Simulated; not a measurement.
# Cl8Nb2, PBE: a self-consistent calculation at fixed positions

Program: an electronic-structure code (development build), plane waves with its own PAW datasets. The cell is strained, with displaced atoms. It was generated, and needn't be a real material.

## Input

Lengths are in Å, energies in eV and positions fractional. Keys for the starting density, mixing and convergence are left out.

```yaml
crystal:
  lattice:
    - [0.001708, 6.727276, 0.009793]
    - [3.903279, -3.356308, 4.41851]
    - [4.183215, 3.358345, -4.403418]
  atoms:
    - { symbol: Cl, position: [0.720007, 0.224061, 0.853299] }
    - { symbol: Cl, position: [0.302514, 0.802599, 0.146501] }
    - { symbol: Cl, position: [0.279991, 0.77637, 0.690068] }
    - { symbol: Cl, position: [0.19791, 0.239758, 0.30959] }
    - { symbol: Cl, position: [0.713919, 0.274036, 0.336955] }
    - { symbol: Cl, position: [0.746489, 0.712132, 0.697513] }
    - { symbol: Cl, position: [0.261405, 0.239389, 0.81035] }
    - { symbol: Cl, position: [0.736042, 0.728498, 0.197473] }
    - { symbol: Nb, position: [0.243583, 0.010092, 0.994245] }
    - { symbol: Nb, position: [0.820306, 0.976641, 0.978504] }
kpoints:
  mp_grid: { grid: [4, 3, 3], shift: [0.0, 0.5, 0.5] }
magnetization:
  spin_polarized: false
scf:
  occupations: { method: fermi_dirac }
hamiltonian:
  pseudopotentials: { kind: paw }
  xc: pbe
basis:
  ecutwfc: 420
```

## Result

- Free energy: -17751.1329 eV per cell, -1775.1133 eV per atom (its zero depends on the PAW datasets)
- Energy extrapolated to zero smearing: -17751.1248 eV per cell
- Valence electrons: 82
- k-points at the start of the run: 19
- Spin: not polarised

Electrons near each atom are the smooth valence density's integral over a sphere (radii in Å: Cl 1.28, Nb 1.40). The spheres may overlap, only waves up to 11 Å⁻¹ are summed, and the values aren't ionic charges.

| Atom | Electrons |
|---|---|
| Cl 1 | 6.22 |
| Cl 2 | 6.32 |
| Cl 3 | 6.30 |
| Cl 4 | 6.27 |
| Cl 5 | 6.14 |
| Cl 6 | 6.23 |
| Cl 7 | 6.37 |
| Cl 8 | 6.25 |
| Nb 9 | 11.80 |
| Nb 10 | 11.30 |

Long-wave Fourier components of the smooth valence density, as the integral over the cell of the density times exp(-iG·r), in electrons:

| h k l | d, Å | Re | Im |
|---|---|---|---|
| 0 0 1 | 6.053 | 23.0 | 2.10 |
| 0 1 0 | 5.877 | 22.5 | 0.31 |
| 1 0 0 | 5.359 | 0.39 | -0.48 |
| 1 -1 1 | 5.344 | 5.15 | -1.28 |
| 1 0 1 | 5.172 | 3.58 | -2.32 |
| 1 -1 0 | 5.169 | 6.33 | -4.54 |
| 0 1 -1 | 4.416 | 21.3 | -0.39 |
| 0 1 1 | 4.042 | 17.3 | 3.24 |
| 1 0 -1 | 3.393 | 2.01 | -1.23 |
| 1 -1 2 | 3.387 | -0.91 | 0.72 |
| 2 -1 1 | 3.364 | -13.2 | 0.96 |
| 1 1 0 | 3.331 | 1.23 | -5.93 |
| 1 -2 1 | 3.323 | 3.97 | -2.22 |
| 1 -1 -1 | 3.254 | 3.40 | -1.06 |

This state isn't known to be the ground state.
